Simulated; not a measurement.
# Cr2O2Br2, HSE06: a self-consistent calculation at fixed positions

Program: an electronic-structure code (development build), plane waves with its own PAW datasets. The cell is strained, with displaced atoms. It was generated, and needn't be a real material.

## Input

Lengths are in Å, energies in eV and positions fractional. Keys for the starting density, mixing and convergence are left out.

```yaml
crystal:
  lattice:
    - [3.725571, -0.047559, 0.059625]
    - [-0.039791, 3.204978, 0.002434]
    - [0.129036, 0.006297, 8.255504]
  atoms:
    - { symbol: Cr, position: [0.260128, 0.248238, 0.10165], spin: 3.0 }
    - { symbol: Cr, position: [0.762801, 0.750835, 0.900801], spin: 3.0 }
    - { symbol: O, position: [0.246496, 0.746487, 0.965853] }
    - { symbol: O, position: [0.746712, 0.258853, 0.031305] }
    - { symbol: Br, position: [0.244934, 0.745508, 0.316312] }
    - { symbol: Br, position: [0.752617, 0.248281, 0.683788] }
kpoints:
  mp_grid: { grid: [3, 3, 1], shift: [0, 0, 0] }
magnetization:
  spin_polarized: true
scf:
  occupations: { method: methfessel_paxton, width: 0.1889 }
hamiltonian:
  pseudopotentials: { kind: paw }
  xc: hse06
basis:
  ecutwfc: 420
```

## Result

The hybrid ran on the mesh above. Its free energy and density were then corrected to a 5×6×2 mesh, by adding the change that a PBE run showed between the two meshes.

- Free energy: -13462.5526 eV per cell, -2243.7588 eV per atom (its zero depends on the PAW datasets)
- Valence electrons: 54
- k-points at the start of the run: 5
- Spin: collinear
- Total spin moment of the cell: about 6.0 μB

Electrons near each atom are the smooth valence density's integral over a sphere (radii in Å: Cr 1.40, O 0.95, Br 1.40). The spheres may overlap, only waves up to 11 Å⁻¹ are summed, and the values aren't ionic charges. The spin moments are the program's own, from other spheres that don't overlap.

| Atom | Electrons | Spin moment, μB |
|---|---|---|
| Cr 1 | 14.14 | 2.37 |
| Cr 2 | 14.22 | 2.37 |
| O 3 | 5.88 | 0.03 |
| O 4 | 5.90 | 0.03 |
| Br 5 | 6.26 | -0.01 |
| Br 6 | 6.25 | -0.01 |

Long-wave Fourier components of the smooth valence density, as its integral over the cell times exp(-iG·r), in electrons:

| h k l | d, Å | Re | Im |
|---|---|---|---|
| 0 0 1 | 8.252 | 27.3 | -0.05 |
| 0 0 2 | 4.126 | 10.1 | 0.06 |
| 1 0 0 | 3.723 | 0.36 | -0.01 |
| 1 0 1 | 3.435 | -16.2 | 0.94 |
| 1 0 -1 | 3.354 | 16.0 | -0.74 |
| 0 1 0 | 3.204 | -0.27 | 0.01 |
| 0 1 1 | 2.989 | -7.68 | 0.18 |
| 0 1 -1 | 2.985 | 7.28 | -0.02 |
| 1 0 2 | 2.809 | -9.87 | 1.64 |
| 0 0 3 | 2.751 | 5.93 | 0.31 |
| 1 0 -2 | 2.722 | 9.82 | -0.97 |
| 0 1 2 | 2.533 | -22.0 | 0.14 |
| 0 1 -2 | 2.528 | 21.5 | 0.24 |
| 1 -1 0 | 2.459 | 4.72 | -1.48 |

This state isn't known to be the ground state. A hybrid can settle in a wrong state on a partly filled d or f shell, so these values are doubtful.
